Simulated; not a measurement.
# Pt2Cu, a composed functional: a self-consistent calculation at fixed positions

Program: an electronic-structure code (development build), plane waves with its own PAW datasets. The cell is a known structure type with other elements put in, at an estimated volume. It was generated, and needn't be a real material.

## Input

Lengths are in Å, energies in eV and positions fractional. Keys for the starting density, mixing and convergence are left out.

```yaml
crystal:
  lattice:
    - [0.0, 0.0, 3.901251]
    - [2.739198, 0.0, 0.0]
    - [1.369599, 4.109292, -1.950626]
  atoms:
    - { symbol: Pt, position: [0.353, 0.647, 0.706] }
    - { symbol: Pt, position: [0.647, 0.353, 0.294] }
    - { symbol: Cu, position: [0.0, 0.0, 0.0], spin: 1.0 }
kpoints:
  mp_grid: { grid: [5, 7, 5], shift: [0, 0, 0] }
magnetization:
  spin_polarized: true
scf:
  occupations: { method: methfessel_paxton, width: 0.2409 }
hamiltonian:
  pseudopotentials: { kind: paw }
  xc:
    exchange: pbe
    correlation: pbe
    exx: { coeff: 0.161, omega: 0.224 }
basis:
  ecutwfc: 420
```

## Result

- Free energy: -31673.1219 eV per cell, -10557.7073 eV per atom (its zero depends on the PAW datasets)
- Energy extrapolated to zero smearing: -31673.1260 eV per cell
- Valence electrons: 55
- k-points at the start of the run: 54
- Spin: collinear, with every site's spin moment under 0.01 μB

Electrons near each atom are the smooth valence density's integral over a sphere (radii in Å: Pt 1.40, Cu 1.40). The spheres may overlap, only waves up to 11 Å⁻¹ are summed, and the values aren't ionic charges.

| Atom | Electrons |
|---|---|
| Pt 1 | 17.12 |
| Pt 2 | 17.12 |
| Cu 3 | 18.73 |

Long-wave Fourier components of the smooth valence density, as its integral over the cell times exp(-iG·r), in electrons:

| h k l | d, Å | Re | Im |
|---|---|---|---|
| 0 0 1 | 4.109 | 8.94 | 0.00 |
| 1 0 0 | 3.524 | 0.65 | 0.00 |
| 1 0 -1 | 3.524 | 0.65 | 0.00 |
| 0 1 0 | 2.599 | 2.28 | 0.00 |
| 0 1 1 | 2.599 | 2.28 | 0.00 |
| 1 0 1 | 2.242 | 26.7 | 0.00 |
| 1 0 -2 | 2.242 | 26.7 | 0.00 |
| 1 1 0 | 2.242 | 27.7 | 0.00 |
| 1 -1 -1 | 2.242 | 27.7 | 0.00 |
| 0 0 2 | 2.055 | 0.22 | 0.00 |
| 1 1 1 | 1.968 | 7.95 | 0.00 |
| 1 1 -1 | 1.968 | 7.95 | 0.00 |
| 1 -1 0 | 1.968 | 7.95 | 0.00 |
| 1 -1 -2 | 1.968 | 7.95 | 0.00 |

This state isn't known to be the ground state.
